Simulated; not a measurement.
# Ga3Rh3La3, a composed functional: a self-consistent calculation at fixed positions

Program: an electronic-structure code (development build), plane waves with its own PAW datasets. The cell is a known structure type with other elements put in, at an estimated volume. It was generated, and needn't be a real material.

## Input

Lengths are in Å, energies in eV and positions fractional. Keys for the starting density, mixing and convergence are left out.

```yaml
crystal:
  lattice:
    - [3.729366, 6.459448, 0.0]
    - [-3.729366, 6.459448, 0.0]
    - [0.0, 0.0, 3.651681]
  atoms:
    - { symbol: Ga, position: [0.7349, 0.2651, 0.5] }
    - { symbol: Ga, position: [0.2651, 0.0, 0.5] }
    - { symbol: Ga, position: [0.0, 0.7349, 0.5] }
    - { symbol: Rh, position: [0.3333, 0.3334, 0.5] }
    - { symbol: Rh, position: [0.6667, 0.6666, 0.5] }
    - { symbol: La, position: [0.40225, 0.59775, 0.0] }
    - { symbol: La, position: [0.59775, 0.0, 0.0] }
    - { symbol: La, position: [0.0, 0.40225, 0.0] }
    - { symbol: Rh, position: [0.0, 0.0, 0.0] }
kpoints:
  mp_grid: { grid: [2, 2, 3], shift: [0, 0, 0] }
magnetization:
  spin_polarized: false
scf:
  occupations: { method: fermi_dirac, width: 0.0697 }
hamiltonian:
  pseudopotentials: { kind: paw }
  xc:
    exchange: hjs_pbesol
    correlation: pbesol
    exx: { coeff: 0.239, omega: 0.185 }
basis:
  ecutwfc: 420
```

## Result

The hybrid ran on the mesh above. Its free energy and density were then corrected to a 3×3×5 mesh, by adding the change that a PBEsol run showed between the two meshes.

- Free energy: -48907.3737 eV per cell, -5434.1526 eV per atom (its zero depends on the PAW datasets)
- Valence electrons: 123
- k-points at the start of the run: 6
- Spin: not polarised

Electrons near each atom are the smooth valence density's integral over a sphere (radii in Å: Ga 1.40, Rh 1.40, La 1.40). The spheres may overlap, only waves up to 11 Å⁻¹ are summed, and the values aren't ionic charges.

| Atom | Electrons |
|---|---|
| Ga 1 | 12.13 |
| Ga 2 | 12.13 |
| Ga 3 | 12.13 |
| Rh 4 | 16.49 |
| Rh 5 | 16.49 |
| La 6 | 8.40 |
| La 7 | 8.39 |
| La 8 | 8.40 |
| Rh 9 | 16.35 |

Long-wave Fourier components of the smooth valence density, as the integral over the cell of the density times exp(-iG·r), in electrons:

| h k l | d, Å | Re | Im |
|---|---|---|---|
| 0 1 0 | 6.460 | 4.12 | 0.00 |
| 1 1 0 | 6.459 | 4.14 | 0.00 |
| 1 0 0 | 6.459 | 4.14 | 0.00 |
| 1 2 0 | 3.729 | 18.7 | -10.5 |
| 1 -1 0 | 3.729 | 18.7 | -10.5 |
| 2 1 0 | 3.729 | 18.7 | 10.5 |
| 0 0 1 | 3.652 | -26.4 | 0.00 |
| 0 2 0 | 3.230 | -1.56 | 0.00 |
| 2 2 0 | 3.230 | -1.59 | 0.00 |
| 2 0 0 | 3.230 | -1.59 | 0.00 |
| 0 1 1 | 3.179 | 12.3 | 0.00 |
| 0 1 -1 | 3.179 | 12.3 | 0.00 |
| 1 0 1 | 3.179 | 12.3 | 0.00 |
| 1 0 -1 | 3.179 | 12.3 | 0.00 |

This state isn't known to be the ground state.
